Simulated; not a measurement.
# Mn2O8Na4C, PBEsol: a self-consistent calculation at fixed positions

Program: an electronic-structure code (development build), plane waves with its own PAW datasets. The cell is a crystal's, with a point defect. It was generated, and needn't be a real material.

## Input

Lengths are in Å, energies in eV and positions fractional. Keys for the starting density, mixing and convergence are left out.

```yaml
crystal:
  lattice:
    - [6.486711, -0.031112, 0.07542]
    - [-3.2703, 5.40315, -0.021737]
    - [0.092381, 0.022591, 7.721613]
  atoms:
    - { symbol: Mn, position: [0.333019, 0.663673, 0.676596] }
    - { symbol: Mn, position: [0.674694, 0.346397, 0.1755] }
    - { symbol: O, position: [0.1906, 0.376169, 0.745921] }
    - { symbol: O, position: [0.809748, 0.187578, 0.247891] }
    - { symbol: O, position: [0.629439, 0.812611, 0.750366] }
    - { symbol: O, position: [0.809369, 0.62293, 0.250703] }
    - { symbol: O, position: [0.187253, 0.811463, 0.752813] }
    - { symbol: O, position: [0.381746, 0.194939, 0.250071] }
    - { symbol: O, position: [0.331733, 0.674365, 0.460341] }
    - { symbol: O, position: [0.677151, 0.334977, 0.957759] }
    - { symbol: Na, position: [0.335118, 0.671897, 0.076799] }
    - { symbol: Na, position: [0.674887, 0.333092, 0.569227] }
    - { symbol: Na, position: [0.994861, 0.994336, 0.006118] }
    - { symbol: Na, position: [0.986682, 0.987216, 0.495007] }
    - { symbol: C, position: [0.534739, 0.464961, 0.860853] }
kpoints:
  mp_grid: { grid: [3, 4, 3], shift: [0.0, 0.0, 0.5] }
magnetization:
  spin_polarized: false
scf:
  occupations: { method: fermi_dirac }
  lower_state_search: "off"
hamiltonian:
  pseudopotentials: { kind: paw }
  xc: pbesol
basis:
  ecutwfc: 420
```

## Result

- Free energy: -18367.4212 eV per cell, -1224.4947 eV per atom (its zero depends on the PAW datasets)
- Energy extrapolated to zero smearing: -18367.1617 eV per cell
- Valence electrons: 118
- k-points at the start of the run: 19
- Spin: not polarised

Electrons near each atom are the smooth valence density's integral over a sphere (radii in Å: Mn 1.40, O 0.95, Na 1.40, C 1.06). The spheres may overlap, only waves up to 11 Å⁻¹ are summed, and the values aren't ionic charges.

| Atom | Electrons |
|---|---|
| Mn 1 | 17.26 |
| Mn 2 | 17.46 |
| O 3 | 5.62 |
| O 4 | 5.55 |
| O 5 | 5.53 |
| O 6 | 5.68 |
| O 7 | 5.54 |
| O 8 | 5.56 |
| O 9 | 5.55 |
| O 10 | 5.64 |
| Na 11 | 8.09 |
| Na 12 | 8.11 |
| Na 13 | 8.09 |
| Na 14 | 8.08 |
| C 15 | 3.19 |

Long-wave Fourier components of the smooth valence density, as its integral over the cell times exp(-iG·r), in electrons:

| h k l | d, Å | Re | Im |
|---|---|---|---|
| 0 0 1 | 7.720 | 2.20 | 1.92 |
| 1 -1 0 | 5.581 | -7.37 | -1.49 |
| 1 0 0 | 5.532 | -12.5 | 2.56 |
| 0 1 0 | 5.387 | -14.3 | 0.81 |
| 1 -1 1 | 4.560 | -20.5 | -6.19 |
| 1 0 1 | 4.547 | 21.3 | 4.58 |
| 1 -1 -1 | 4.486 | 24.3 | -9.37 |
| 1 0 -1 | 4.448 | -24.5 | 9.59 |
| 0 1 1 | 4.431 | -24.0 | -9.10 |
| 0 1 -1 | 4.405 | 20.0 | -5.03 |
| 0 0 2 | 3.860 | -13.0 | -22.3 |
| 2 -1 0 | 3.243 | 47.8 | 1.18 |
| 1 0 2 | 3.201 | 11.4 | 9.62 |
| 1 -1 2 | 3.200 | 11.5 | 13.1 |

This state isn't known to be the ground state.
